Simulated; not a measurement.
# O16Bi8Li8, PBE: a self-consistent calculation at fixed positions

Program: an electronic-structure code (development build), plane waves with its own PAW datasets. The cell is strained, with displaced atoms. It was generated, and needn't be a real material.

## Input

Lengths are in Å, energies in eV and positions fractional. Keys for the starting density, mixing and convergence are left out.

```yaml
crystal:
  lattice:
    - [-0.107194, -0.04107, 10.009069]
    - [-0.094807, -5.037406, 0.021405]
    - [9.331552, 2.672671, 2.394782]
  atoms:
    - { symbol: O, position: [0.433978, 0.292142, 0.165275] }
    - { symbol: O, position: [0.958903, 0.323918, 0.152753] }
    - { symbol: O, position: [0.053217, 0.680612, 0.817915] }
    - { symbol: O, position: [0.542856, 0.674445, 0.818046] }
    - { symbol: O, position: [0.199836, 0.853264, 0.173205] }
    - { symbol: O, position: [0.718582, 0.862089, 0.179065] }
    - { symbol: O, position: [0.295778, 0.202667, 0.819955] }
    - { symbol: O, position: [0.804333, 0.145845, 0.836986] }
    - { symbol: O, position: [0.388672, 0.931126, 0.409513] }
    - { symbol: O, position: [0.891298, 0.988675, 0.433042] }
    - { symbol: O, position: [0.09279, 0.079987, 0.606624] }
    - { symbol: O, position: [0.57941, 0.045444, 0.584745] }
    - { symbol: O, position: [0.136151, 0.444182, 0.40737] }
    - { symbol: O, position: [0.638421, 0.489889, 0.435666] }
    - { symbol: O, position: [0.345774, 0.524537, 0.560922] }
    - { symbol: O, position: [0.863735, 0.520498, 0.586664] }
    - { symbol: Bi, position: [0.462816, 0.819071, 0.182281] }
    - { symbol: Bi, position: [0.972723, 0.874097, 0.168532] }
    - { symbol: Bi, position: [0.030731, 0.110644, 0.815971] }
    - { symbol: Bi, position: [0.550292, 0.150709, 0.828222] }
    - { symbol: Bi, position: [0.218718, 0.355685, 0.173052] }
    - { symbol: Bi, position: [0.709589, 0.336796, 0.189507] }
    - { symbol: Bi, position: [0.296788, 0.666515, 0.811122] }
    - { symbol: Bi, position: [0.798155, 0.678757, 0.811978] }
    - { symbol: Li, position: [0.011518, 0.197734, 0.489778] }
    - { symbol: Li, position: [0.477226, 0.242434, 0.522515] }
    - { symbol: Li, position: [0.258956, 0.711983, 0.514907] }
    - { symbol: Li, position: [0.751602, 0.736838, 0.526977] }
    - { symbol: Li, position: [0.997832, 0.720081, 0.488353] }
    - { symbol: Li, position: [0.518401, 0.757215, 0.500691] }
    - { symbol: Li, position: [0.251913, 0.271863, 0.496526] }
    - { symbol: Li, position: [0.734174, 0.232902, 0.494456] }
kpoints:
  mp_grid: { grid: [2, 4, 2], shift: [0.5, 0.0, 0.5] }
magnetization:
  spin_polarized: false
scf:
  occupations: { method: fermi_dirac }
  lower_state_search: "off"
hamiltonian:
  pseudopotentials: { kind: paw }
  xc: pbe
basis:
  ecutwfc: 420
```

## Result

- Free energy: -109889.7939 eV per cell, -3434.0561 eV per atom (its zero depends on the PAW datasets)
- Energy extrapolated to zero smearing: -109889.7894 eV per cell
- Valence electrons: 240
- k-points at the start of the run: 8
- Spin: not polarised

Electrons near each atom are the smooth valence density's integral over a sphere (radii in Å: O 0.95, Bi 1.40, Li 1.40). The spheres may overlap, only waves up to 11 Å⁻¹ are summed, and the values aren't ionic charges.

| Atom | Electrons |
|---|---|
| O 1 | 5.57 |
| O 2 | 5.52 |
| O 3 | 5.56 |
| O 4 | 5.52 |
| O 5 | 5.53 |
| O 6 | 5.51 |
| O 7 | 5.49 |
| O 8 | 5.58 |
| O 9 | 5.62 |
| O 10 | 5.61 |
| O 11 | 5.69 |
| O 12 | 5.66 |
| O 13 | 5.64 |
| O 14 | 5.64 |
| O 15 | 5.74 |
| O 16 | 5.64 |
| Bi 17 | 12.63 |
| Bi 18 | 12.59 |
| Bi 19 | 12.93 |
| Bi 20 | 12.57 |
| Bi 21 | 12.69 |
| Bi 22 | 12.57 |
| Bi 23 | 12.57 |
| Bi 24 | 12.72 |
| Li 25 | 4.62 |
| Li 26 | 4.23 |
| Li 27 | 4.86 |
| Li 28 | 3.72 |
| Li 29 | 3.78 |
| Li 30 | 5.01 |
| Li 31 | 4.33 |
| Li 32 | 3.80 |

Long-wave Fourier components of the smooth valence density, as the integral over the cell of the density times exp(-iG·r), in electrons:

| h k l | d, Å | Re | Im |
|---|---|---|---|
| 1 0 0 | 9.715 | 1.18 | -1.71 |
| 0 0 1 | 9.305 | 4.94 | 2.73 |
| 1 0 1 | 7.711 | -0.48 | 1.70 |
| 1 0 -1 | 6.033 | 4.65 | -1.87 |
| 0 1 -1 | 4.905 | 10.2 | -1.91 |
| 2 0 0 | 4.857 | 3.15 | 3.02 |
| 0 1 0 | 4.816 | 6.31 | -0.41 |
| 2 0 1 | 4.807 | -1.18 | 3.48 |
| 1 0 2 | 4.655 | -3.65 | -1.09 |
| 0 0 2 | 4.652 | -39.1 | -4.58 |
| 1 -1 1 | 4.464 | 3.81 | 0.57 |
| 1 1 0 | 4.457 | 4.99 | 3.34 |
| 1 1 -1 | 4.298 | 6.15 | 5.05 |
| 1 -1 0 | 4.186 | 5.31 | 7.32 |

This state isn't known to be the ground state.
